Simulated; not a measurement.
# Sc4Au4, PBE: a self-consistent calculation at fixed positions

Program: an electronic-structure code (development build), plane waves with its own PAW datasets. The cell is strained, with displaced atoms. It was generated, and needn't be a real material.

## Input

Lengths are in Å, energies in eV and positions fractional. Keys for the starting density, mixing and convergence are left out.

```yaml
crystal:
  lattice:
    - [3.421192, 3.447392, -3.13781]
    - [-3.273015, 3.524731, 3.363326]
    - [3.464042, 0.186847, 3.367506]
  atoms:
    - { symbol: Sc, position: [0.239659, 0.278446, 0.483023] }
    - { symbol: Sc, position: [0.738541, 0.754404, 0.476738] }
    - { symbol: Sc, position: [0.491148, 0.982817, 0.977251] }
    - { symbol: Sc, position: [0.031328, 0.487674, 0.984889] }
    - { symbol: Au, position: [0.982969, 0.985846, 0.925943] }
    - { symbol: Au, position: [0.507552, 0.492, 0.975288] }
    - { symbol: Au, position: [0.765748, 0.260178, 0.518618] }
    - { symbol: Au, position: [0.270066, 0.746362, 0.467936] }
kpoints:
  mp_grid: { grid: [3, 3, 4], shift: [0.0, 0.5, 0.5] }
magnetization:
  spin_polarized: false
scf:
  occupations: { method: fermi_dirac }
  lower_state_search: "off"
hamiltonian:
  pseudopotentials: { kind: paw }
  xc: pbe
basis:
  ecutwfc: 420
```

## Result

- Free energy: -61146.5312 eV per cell, -7643.3164 eV per atom (its zero depends on the PAW datasets)
- Energy extrapolated to zero smearing: -61146.4275 eV per cell
- Valence electrons: 120
- k-points at the start of the run: 18
- Spin: not polarised

Electrons near each atom are the smooth valence density's integral over a sphere (radii in Å: Sc 1.40, Au 1.40). The spheres may overlap, only waves up to 11 Å⁻¹ are summed, and the values aren't ionic charges.

| Atom | Electrons |
|---|---|
| Sc 1 | 9.59 |
| Sc 2 | 9.53 |
| Sc 3 | 9.53 |
| Sc 4 | 9.53 |
| Au 5 | 17.93 |
| Au 6 | 17.94 |
| Au 7 | 17.93 |
| Au 8 | 17.97 |

Long-wave Fourier components of the smooth valence density, as its integral over the cell times exp(-iG·r), in electrons:

| h k l | d, Å | Re | Im |
|---|---|---|---|
| 0 1 0 | 5.624 | -2.87 | 1.07 |
| 1 0 0 | 5.529 | -0.74 | 0.29 |
| 0 0 1 | 4.819 | -1.41 | 7.99 |
| 1 -1 0 | 4.663 | 0.14 | 7.23 |
| 1 0 1 | 3.783 | -5.70 | 4.13 |
| 0 1 1 | 3.742 | 5.09 | 5.18 |
| 0 1 -1 | 3.582 | -3.17 | -3.65 |
| 1 0 -1 | 3.499 | 3.42 | -4.11 |
| 1 1 0 | 3.478 | 24.1 | -0.72 |
| 1 -1 1 | 3.402 | 23.2 | 2.02 |
| 1 -1 -1 | 3.302 | 21.8 | -8.88 |
| 1 1 1 | 2.929 | -1.86 | 10.3 |
| 1 -2 0 | 2.857 | 0.34 | -0.91 |
| 2 -1 0 | 2.820 | 3.01 | 5.53 |

This state isn't known to be the ground state.
